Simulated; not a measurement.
# Au2Si2Y, LDA: a self-consistent calculation at fixed positions

Program: an electronic-structure code (development build), plane waves with its own PAW datasets. The cell is a known structure type with other elements put in, then strained and with its atoms displaced. It was generated, and needn't be a real material.

## Input

Lengths are in Å, energies in eV and positions fractional. Keys for the starting density, mixing and convergence are left out.

```yaml
crystal:
  lattice:
    - [0.087866, 4.176922, 0.057026]
    - [4.206732, 0.087866, -0.044445]
    - [2.200103, 2.064642, -4.923942]
  atoms:
    - { symbol: Au, position: [0.728564, 0.251133, 0.508202] }
    - { symbol: Au, position: [0.243438, 0.755393, 0.49031] }
    - { symbol: Si, position: [0.369207, 0.369624, 0.241141] }
    - { symbol: Si, position: [0.612796, 0.59979, 0.784891] }
    - { symbol: "Y", position: [0.015428, 0.02446, 0.985148] }
kpoints:
  mp_grid: { grid: [5, 5, 4], shift: [0.0, 0.5, 0.5] }
magnetization:
  spin_polarized: false
scf:
  occupations: { method: fermi_dirac, width: 0.0274 }
  lower_state_search: "off"
hamiltonian:
  pseudopotentials: { kind: paw }
  xc: lda
basis:
  ecutwfc: 420
```

## Result

- Free energy: -30695.9079 eV per cell, -6139.1816 eV per atom (its zero depends on the PAW datasets)
- Energy extrapolated to zero smearing: -30695.9058 eV per cell
- Valence electrons: 57
- k-points at the start of the run: 50
- Spin: not polarised

Electrons near each atom are the smooth valence density's integral over a sphere (radii in Å: Au 1.40, Si 1.40, Y 1.40). The spheres may overlap, only waves up to 11 Å⁻¹ are summed, and the values aren't ionic charges.

| Atom | Electrons |
|---|---|
| Au 1 | 18.20 |
| Au 2 | 18.20 |
| Si 3 | 3.91 |
| Si 4 | 3.77 |
| Y 5 | 8.90 |

Long-wave Fourier components of the smooth valence density, as its integral over the cell times exp(-iG·r), in electrons:

| h k l | d, Å | Re | Im |
|---|---|---|---|
| 0 0 1 | 4.928 | -22.6 | 0.54 |
| 0 1 1 | 3.897 | 5.08 | -0.49 |
| 1 0 0 | 3.882 | 2.68 | -0.94 |
| 0 1 0 | 3.836 | 4.20 | -1.32 |
| 1 0 1 | 3.805 | 3.50 | 0.02 |
| 1 1 1 | 3.026 | -16.1 | -2.38 |
| 1 -1 0 | 2.901 | -15.7 | -2.28 |
| 1 0 -1 | 2.617 | 7.13 | -0.56 |
| 0 1 2 | 2.617 | 3.03 | 0.13 |
| 1 1 0 | 2.584 | 24.3 | 0.30 |
| 1 1 2 | 2.574 | 24.5 | 1.26 |
| 0 1 -1 | 2.561 | 3.29 | -0.90 |
| 1 0 2 | 2.547 | 6.01 | 0.46 |
| 1 -1 -1 | 2.539 | 23.8 | 1.91 |

This state isn't known to be the ground state.
